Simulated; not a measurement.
# Zn4Nb4Sr4, a composed functional: a self-consistent calculation at fixed positions

Program: an electronic-structure code (development build), plane waves with its own PAW datasets. The cell is a known structure type with other elements put in, at an estimated volume. It was generated, and needn't be a real material.

## Input

Lengths are in Å, energies in eV and positions fractional. Keys for the starting density, mixing and convergence are left out.

```yaml
crystal:
  lattice:
    - [7.65001, 0.0, 0.0]
    - [0.0, 4.601229, 0.0]
    - [0.0, 0.0, 8.183079]
  atoms:
    - { symbol: Zn, position: [0.644, 0.25, 0.066] }
    - { symbol: Zn, position: [0.856, 0.75, 0.566] }
    - { symbol: Zn, position: [0.144, 0.25, 0.434] }
    - { symbol: Zn, position: [0.356, 0.75, 0.934] }
    - { symbol: Nb, position: [0.278, 0.25, 0.108] }
    - { symbol: Nb, position: [0.222, 0.75, 0.608] }
    - { symbol: Nb, position: [0.778, 0.25, 0.392] }
    - { symbol: Nb, position: [0.722, 0.75, 0.892] }
    - { symbol: Sr, position: [0.511, 0.25, 0.688] }
    - { symbol: Sr, position: [0.989, 0.75, 0.188] }
    - { symbol: Sr, position: [0.011, 0.25, 0.812] }
    - { symbol: Sr, position: [0.489, 0.75, 0.312] }
kpoints:
  mp_grid: { grid: [3, 4, 3], shift: [0.0, 0.0, 0.0] }
magnetization:
  spin_polarized: false
scf:
  occupations: { method: fermi_dirac }
  lower_state_search: "off"
hamiltonian:
  pseudopotentials: { kind: paw }
  xc: { exchange: r2scan, correlation: pbe }
basis:
  ecutwfc: 500
```

## Result

- Free energy: -45760.9731 eV per cell, -3813.4144 eV per atom (its zero depends on the PAW datasets)
- Energy extrapolated to zero smearing: -45760.7230 eV per cell
- Valence electrons: 140
- k-points at the start of the run: 12
- Spin: not polarised

Electrons near each atom are the smooth valence density's integral over a sphere (radii in Å: Zn 1.40, Nb 1.40, Sr 1.40). The spheres may overlap, only waves up to 11 Å⁻¹ are summed, and the values aren't ionic charges.

| Atom | Electrons |
|---|---|
| Zn 1 | 11.38 |
| Zn 2 | 11.38 |
| Zn 3 | 11.38 |
| Zn 4 | 11.38 |
| Nb 5 | 11.15 |
| Nb 6 | 11.15 |
| Nb 7 | 11.15 |
| Nb 8 | 11.15 |
| Sr 9 | 8.14 |
| Sr 10 | 8.14 |
| Sr 11 | 8.14 |
| Sr 12 | 8.14 |

Long-wave Fourier components of the smooth valence density, as its integral over the cell times exp(-iG·r), in electrons:

| h k l | d, Å | Re | Im |
|---|---|---|---|
| 1 0 1 | 5.588 | -18.5 | 0.00 |
| 1 0 -1 | 5.588 | -18.5 | 0.00 |
| 0 0 2 | 4.091 | 16.1 | 0.00 |
| 0 1 1 | 4.011 | -14.9 | 0.00 |
| 0 1 -1 | 4.011 | 14.9 | 0.00 |
| 2 0 0 | 3.825 | -17.3 | 0.00 |
| 1 0 2 | 3.608 | -8.26 | 0.00 |
| 1 0 -2 | 3.608 | 8.26 | 0.00 |
| 1 1 1 | 3.552 | 1.76 | 0.00 |
| 1 1 -1 | 3.552 | 1.76 | 0.00 |
| 1 -1 1 | 3.552 | -1.76 | 0.00 |
| 1 -1 -1 | 3.552 | -1.76 | 0.00 |
| 2 0 1 | 3.465 | -4.69 | 0.00 |
| 2 0 -1 | 3.465 | 4.69 | 0.00 |

This state isn't known to be the ground state.
